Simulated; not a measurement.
# AgF3K6, BLYP: a self-consistent calculation at fixed positions

Program: an electronic-structure code (development build), plane waves with its own PAW datasets. The system is an isolated atom, molecule or cluster in a periodic box.

## Input

Lengths are in Å, energies in eV and positions fractional. Keys for the starting density, mixing and convergence are left out.

```yaml
crystal:
  lattice:
    - [15.509403, 0.0, 0.0]
    - [0.0, 17.345206, 0.0]
    - [0.0, 0.0, 20.324044]
  atoms:
    - { symbol: Ag, position: [0.552741889, 0.505563343, 0.499220062] }
    - { symbol: F, position: [0.556237002, 0.54590952, 0.592207143] }
    - { symbol: K, position: [0.434643223, 0.655173201, 0.572374312] }
    - { symbol: K, position: [0.385642941, 0.597755, 0.406294047] }
    - { symbol: F, position: [0.564975949, 0.448516287, 0.407939801] }
    - { symbol: K, position: [0.614357059, 0.564447446, 0.705713496] }
    - { symbol: K, position: [0.510002826, 0.444209809, 0.294286504] }
    - { symbol: K, position: [0.443870616, 0.408122867, 0.625058672] }
    - { symbol: K, position: [0.415395297, 0.344826799, 0.455758392] }
    - { symbol: F, position: [0.544612046, 0.623385829, 0.454565234] }
kpoints:
  mp_grid: { grid: [1, 1, 1], shift: [0.0, 0.0, 0.0] }
magnetization:
  spin_polarized: false
scf:
  occupations: { method: fermi_dirac }
  lower_state_search: "off"
hamiltonian:
  pseudopotentials: { kind: paw }
  xc: blyp
basis:
  ecutwfc: 420
```

## Result

- Free energy: -19301.0443 eV per cell, -1930.1044 eV per atom (its zero depends on the PAW datasets)
- Energy extrapolated to zero smearing: -19300.9143 eV per cell
- Valence electrons: 94
- k-points at the start of the run: 1
- Spin: not polarised

Electrons near each atom are the smooth valence density's integral over a sphere (radii in Å: Ag 1.40, F 0.96, K 1.40). The spheres may overlap, only waves up to 11 Å⁻¹ are summed, and the values aren't ionic charges.

| Atom | Electrons |
|---|---|
| Ag 1 | 18.09 |
| F 2 | 6.69 |
| K 3 | 7.80 |
| K 4 | 7.80 |
| F 5 | 6.66 |
| K 6 | 7.81 |
| K 7 | 7.81 |
| K 8 | 7.80 |
| K 9 | 7.80 |
| F 10 | 6.64 |

Long-wave Fourier components of the smooth valence density, as its integral over the cell times exp(-iG·r), in electrons:

| h k l | d, Å | Re | Im |
|---|---|---|---|
| 0 0 1 | 20.324 | -72.2 | 0.66 |
| 0 1 0 | 17.345 | -77.7 | 6.05 |
| 1 0 0 | 15.509 | -82.7 | 2.98 |
| 0 1 1 | 13.194 | 53.0 | -5.97 |
| 0 1 -1 | 13.194 | 64.8 | -5.30 |
| 1 0 1 | 12.329 | 59.3 | 0.19 |
| 1 0 -1 | 12.329 | 68.8 | -0.53 |
| 1 1 0 | 11.562 | 66.1 | -11.1 |
| 1 -1 0 | 11.562 | 71.3 | -2.05 |
| 0 0 2 | 10.162 | 31.2 | 1.41 |
| 1 1 1 | 10.049 | -41.6 | 4.48 |
| 1 1 -1 | 10.049 | -60.8 | 12.4 |
| 1 -1 1 | 10.049 | -54.8 | 1.40 |
| 1 -1 -1 | 10.049 | -53.0 | -3.84 |

This state isn't known to be the ground state.
